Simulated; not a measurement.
# Ag2Ge2Ba, r2SCAN: a self-consistent calculation at fixed positions

Program: an electronic-structure code (development build), plane waves with its own PAW datasets. The cell is a crystal's, with a point defect. It was generated, and needn't be a real material.

## Input

Lengths are in Å, energies in eV and positions fractional. Keys for the starting density, mixing and convergence are left out.

```yaml
crystal:
  lattice:
    - [-0.006695, 4.645314, -0.021373]
    - [4.566612, -0.006695, 0.036046]
    - [2.237892, 2.344253, -5.402477]
  atoms:
    - { symbol: Ag, position: [0.361993, 0.410492, 0.212378] }
    - { symbol: Ge, position: [0.60448, 0.561782, 0.763532] }
    - { symbol: Ag, position: [0.746751, 0.235462, 0.490573] }
    - { symbol: Ge, position: [0.27315, 0.741487, 0.531409] }
    - { symbol: Ba, position: [0.004285, 0.024763, 0.008923] }
kpoints:
  mp_grid: { grid: [4, 4, 4], shift: [0.5, 0.0, 0.5] }
magnetization:
  spin_polarized: false
scf:
  occupations: { method: fermi_dirac, width: 0.0988 }
  lower_state_search: "off"
hamiltonian:
  pseudopotentials: { kind: paw }
  xc: r2scan
basis:
  ecutwfc: 500
```

## Result

- Free energy: -29778.9687 eV per cell, -5955.7937 eV per atom (its zero depends on the PAW datasets)
- Energy extrapolated to zero smearing: -29778.9201 eV per cell
- Valence electrons: 76
- k-points at the start of the run: 32
- Spin: not polarised

Electrons near each atom are the smooth valence density's integral over a sphere (radii in Å: Ag 1.40, Ge 1.40, Ba 1.40). The spheres may overlap, only waves up to 11 Å⁻¹ are summed, and the values aren't ionic charges.

| Atom | Electrons |
|---|---|
| Ag 1 | 18.19 |
| Ge 2 | 13.05 |
| Ag 3 | 18.13 |
| Ge 4 | 12.82 |
| Ba 5 | 7.39 |

Long-wave Fourier components of the smooth valence density, as the integral over the cell of the density times exp(-iG·r), in electrons:

| h k l | d, Å | Re | Im |
|---|---|---|---|
| 0 0 1 | 5.409 | -16.8 | -2.86 |
| 1 0 1 | 4.283 | -10.9 | -6.53 |
| 1 0 0 | 4.254 | -15.4 | -0.85 |
| 0 1 0 | 4.231 | -17.3 | -8.58 |
| 0 1 1 | 4.183 | -14.7 | 3.20 |
| 1 -1 0 | 3.261 | 3.09 | 4.79 |
| 1 1 1 | 3.252 | 3.33 | 5.32 |
| 1 0 2 | 2.861 | 5.69 | 8.56 |
| 0 1 -1 | 2.852 | 11.6 | 0.27 |
| 1 0 -1 | 2.836 | 14.3 | -4.62 |
| 1 -1 1 | 2.815 | 33.0 | -5.07 |
| 0 1 2 | 2.809 | 22.4 | 1.60 |
| 1 1 0 | 2.793 | 30.4 | 3.80 |
| 1 1 2 | 2.781 | 23.2 | -5.03 |

This state isn't known to be the ground state.
